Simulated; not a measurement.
# Sr2Cl4O8, PBE: a self-consistent calculation at fixed positions

Program: an electronic-structure code (development build), plane waves with its own PAW datasets. The cell matches entry 2207380 of the Crystallography Open Database, at 1.000 times its volume per atom.

## Input

Lengths are in Å, energies in eV and positions fractional. Keys for the starting density, mixing and convergence are left out.

```yaml
crystal:
  lattice:
    - [5.97884, 0.0, 0.0]
    - [2.98942, -6.37482, 0.0]
    - [0.0, 0.0, -5.977641]
  atoms:
    - { symbol: Sr, position: [0.25, 0.5, 0.75] }
    - { symbol: Sr, position: [0.75, 0.5, 0.25] }
    - { symbol: Cl, position: [0.5746, 0.8508, 0.75] }
    - { symbol: Cl, position: [0.9254, 0.1492, 0.75] }
    - { symbol: Cl, position: [0.4254, 0.1492, 0.25] }
    - { symbol: Cl, position: [0.0746, 0.8508, 0.25] }
    - { symbol: O, position: [0.489, 0.7106, 0.8995] }
    - { symbol: O, position: [0.011, 0.2894, 0.8995] }
    - { symbol: O, position: [0.6996, 0.2894, 0.6005] }
    - { symbol: O, position: [0.8004, 0.7106, 0.6005] }
    - { symbol: O, position: [0.511, 0.2894, 0.1005] }
    - { symbol: O, position: [0.989, 0.7106, 0.1005] }
    - { symbol: O, position: [0.3004, 0.7106, 0.3995] }
    - { symbol: O, position: [0.1996, 0.2894, 0.3995] }
kpoints:
  mp_grid: { grid: [4, 3, 3], shift: [0.0, 0.0, 0.0] }
magnetization:
  spin_polarized: false
scf:
  occupations: { method: fermi_dirac }
  lower_state_search: "off"
hamiltonian:
  pseudopotentials: { kind: paw }
  xc: pbe
basis:
  ecutwfc: 420
```

## Result

- Free energy: -15937.6670 eV per cell, -1138.4048 eV per atom (its zero depends on the PAW datasets)
- Energy extrapolated to zero smearing: -15937.6670 eV per cell
- Valence electrons: 96
- k-points at the start of the run: 14
- Spin: not polarised

Electrons near each atom are the smooth valence density's integral over a sphere (radii in Å: Sr 1.40, Cl 1.28, O 0.95). The spheres may overlap, only waves up to 11 Å⁻¹ are summed, and the values aren't ionic charges.

| Atom | Electrons |
|---|---|
| Sr 1 | 8.01 |
| Sr 2 | 8.01 |
| Cl 3 | 7.38 |
| Cl 4 | 7.38 |
| Cl 5 | 7.38 |
| Cl 6 | 7.38 |
| O 7 | 5.78 |
| O 8 | 5.78 |
| O 9 | 5.78 |
| O 10 | 5.78 |
| O 11 | 5.78 |
| O 12 | 5.78 |
| O 13 | 5.78 |
| O 14 | 5.78 |

Long-wave Fourier components of the smooth valence density, as its integral over the cell times exp(-iG·r), in electrons:

| h k l | d, Å | Re | Im |
|---|---|---|---|
| 0 1 0 | 6.375 | -13.3 | 0.00 |
| 1 0 1 | 4.013 | -6.31 | 0.00 |
| 1 0 -1 | 4.013 | 6.31 | 0.00 |
| 1 1 1 | 4.013 | 6.31 | 0.00 |
| 1 1 -1 | 4.013 | -6.31 | 0.00 |
| 0 2 0 | 3.187 | -26.3 | 0.00 |
| 1 2 1 | 2.997 | 26.7 | 0.00 |
| 1 2 -1 | 2.997 | -26.7 | 0.00 |
| 1 -1 1 | 2.997 | -26.7 | 0.00 |
| 1 -1 -1 | 2.997 | 26.7 | 0.00 |
| 2 1 0 | 2.989 | 8.66 | 0.00 |
| 0 0 2 | 2.989 | -11.3 | 0.00 |
| 2 0 0 | 2.707 | 1.40 | 0.00 |
| 2 2 0 | 2.707 | 1.40 | 0.00 |

This state isn't known to be the ground state.
